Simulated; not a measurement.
# O4K2Ni2, PBE +U: a self-consistent calculation at fixed positions

Program: an electronic-structure code (development build), plane waves with its own PAW datasets. The cell is a known structure type with other elements put in, then strained and with its atoms displaced. It was generated, and needn't be a real material.

## Input

Lengths are in Å, energies in eV and positions fractional. Keys for the starting density, mixing and convergence are left out.

```yaml
crystal:
  lattice:
    - [3.920494, -0.016929, 0.027357]
    - [-0.016929, 3.833947, 0.02643]
    - [0.056766, 0.054844, 7.660098]
  atoms:
    - { symbol: O, position: [0.73618, 0.254859, 0.001612] }
    - { symbol: O, position: [0.249142, 0.721528, 0.992652] }
    - { symbol: K, position: [0.21684, 0.262485, 0.651168] }
    - { symbol: K, position: [0.748045, 0.745237, 0.343161] }
    - { symbol: Ni, position: [0.245348, 0.226759, 0.073741] }
    - { symbol: Ni, position: [0.777764, 0.781704, 0.927559] }
    - { symbol: O, position: [0.224586, 0.249453, 0.331821] }
    - { symbol: O, position: [0.752033, 0.740345, 0.693303] }
kpoints:
  mp_grid: { grid: [5, 5, 3], shift: [0.0, 0.0, 0.0] }
magnetization:
  spin_polarized: true
scf:
  occupations: { method: cold, width: 0.1963 }
hamiltonian:
  pseudopotentials: { kind: paw }
  xc: pbe
  hubbard:
    projectors: all-electron-ortho-atomic
    sites: [{ species: Ni, l: d, u: 7.47, j: 0.97 }]
basis:
  ecutwfc: 420
```

## Result

- Free energy: -17017.8978 eV per cell, -2127.2372 eV per atom (its zero depends on the PAW datasets)
- Energy extrapolated to zero smearing: -17017.8980 eV per cell
- Valence electrons: 78
- k-points at the start of the run: 38
- Spin: collinear
- Total spin moment of the cell: about 2.0 μB

Electrons near each atom are the smooth valence density's integral over a sphere (radii in Å: O 0.95, K 1.40, Ni 1.38). The spheres may overlap, only waves up to 11 Å⁻¹ are summed, and the values aren't ionic charges. The spin moments are the program's own, from other spheres that don't overlap.

| Atom | Electrons | Spin moment, μB |
|---|---|---|
| O 1 | 5.66 | -0.13 |
| O 2 | 5.65 | -0.14 |
| K 3 | 7.92 | 0.00 |
| K 4 | 7.88 | 0.00 |
| Ni 5 | 17.72 | 1.59 |
| Ni 6 | 18.12 | 1.42 |
| O 7 | 5.51 | -0.44 |
| O 8 | 5.54 | -0.43 |

Long-wave Fourier components of the smooth valence density, as its integral over the cell times exp(-iG·r), in electrons:

| h k l | d, Å | Re | Im |
|---|---|---|---|
| 0 0 1 | 7.659 | 28.0 | 0.30 |
| 1 0 0 | 3.920 | 4.69 | -0.06 |
| 0 1 0 | 3.833 | 3.05 | -0.25 |
| 0 0 2 | 3.829 | 17.0 | 1.11 |
| 1 0 1 | 3.510 | -10.7 | 1.94 |
| 1 0 -1 | 3.469 | 13.0 | -0.69 |
| 0 1 1 | 3.448 | -8.40 | 0.49 |
| 0 1 -1 | 3.409 | 16.0 | 0.96 |
| 1 0 2 | 2.759 | -21.6 | -0.26 |
| 1 -1 0 | 2.753 | 34.7 | 0.64 |
| 1 1 0 | 2.729 | -33.6 | 1.78 |
| 0 1 2 | 2.729 | -20.6 | -0.45 |
| 1 0 -2 | 2.720 | 22.5 | -2.38 |
| 0 1 -2 | 2.690 | 24.7 | -2.13 |

This state isn't known to be the ground state.
